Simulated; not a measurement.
# Fe2Se4Tl2, PBE: a self-consistent calculation at fixed positions

Program: an electronic-structure code (development build), plane waves with its own PAW datasets. The cell is a crystal's, with a point defect. It was generated, and needn't be a real material.

## Input

Lengths are in Å, energies in eV and positions fractional. Keys for the starting density, mixing and convergence are left out.

```yaml
crystal:
  lattice:
    - [0.153625, 5.507639, -0.021384]
    - [5.867763, -2.586302, 0.114492]
    - [3.224045, 0.118333, -6.278332]
  atoms:
    - { symbol: Fe, position: [0.53581, 0.065555, 0.719075] }
    - { symbol: Se, position: [0.457409, 0.936133, 0.288243] }
    - { symbol: Tl, position: [0.178517, 0.360134, 0.357026] }
    - { symbol: Tl, position: [0.835561, 0.650849, 0.634619] }
    - { symbol: Fe, position: [0.242451, 0.998524, 0.998266] }
    - { symbol: Se, position: [0.74836, 0.994722, 0.991001] }
    - { symbol: Se, position: [0.168334, 0.357086, 0.902744] }
    - { symbol: Se, position: [0.819458, 0.632289, 0.095425] }
kpoints:
  mp_grid: { grid: [4, 4, 3], shift: [0.5, 0.5, 0.0] }
magnetization:
  spin_polarized: false
scf:
  occupations: { method: fermi_dirac, width: 0.0155 }
  lower_state_search: "off"
hamiltonian:
  pseudopotentials: { kind: paw }
  xc: pbe
basis:
  ecutwfc: 420
```

## Result

- Free energy: -53721.2897 eV per cell, -6715.1612 eV per atom (its zero depends on the PAW datasets)
- Energy extrapolated to zero smearing: -53721.2834 eV per cell
- Valence electrons: 122
- k-points at the start of the run: 24
- Spin: not polarised

Electrons near each atom are the smooth valence density's integral over a sphere (radii in Å: Fe 1.40, Se 1.40, Tl 1.40). The spheres may overlap, only waves up to 11 Å⁻¹ are summed, and the values aren't ionic charges.

| Atom | Electrons |
|---|---|
| Fe 1 | 15.41 |
| Se 2 | 14.99 |
| Tl 3 | 11.15 |
| Tl 4 | 11.15 |
| Fe 5 | 15.81 |
| Se 6 | 15.31 |
| Se 7 | 15.02 |
| Se 8 | 15.03 |

Long-wave Fourier components of the smooth valence density, as its integral over the cell times exp(-iG·r), in electrons:

| h k l | d, Å | Re | Im |
|---|---|---|---|
| 0 0 1 | 6.333 | 32.4 | 1.11 |
| 0 1 1 | 5.422 | 26.2 | 1.53 |
| 0 1 0 | 5.331 | 23.1 | 0.18 |
| 1 0 0 | 4.983 | -4.32 | -0.86 |
| 1 -1 0 | 4.799 | -7.85 | -1.25 |
| 1 0 1 | 4.401 | 3.82 | 0.50 |
| 1 -1 -1 | 4.232 | 6.88 | 0.48 |
| 1 0 -1 | 3.563 | 14.7 | -0.21 |
| 1 -1 1 | 3.517 | 10.9 | -0.99 |
| 0 1 2 | 3.477 | 25.1 | 4.29 |
| 0 1 -1 | 3.406 | 2.87 | -2.61 |
| 1 1 1 | 3.284 | -20.2 | -3.25 |
| 0 0 2 | 3.167 | 7.21 | 2.41 |
| 1 -2 -1 | 3.112 | -16.2 | 0.06 |

This state isn't known to be the ground state.
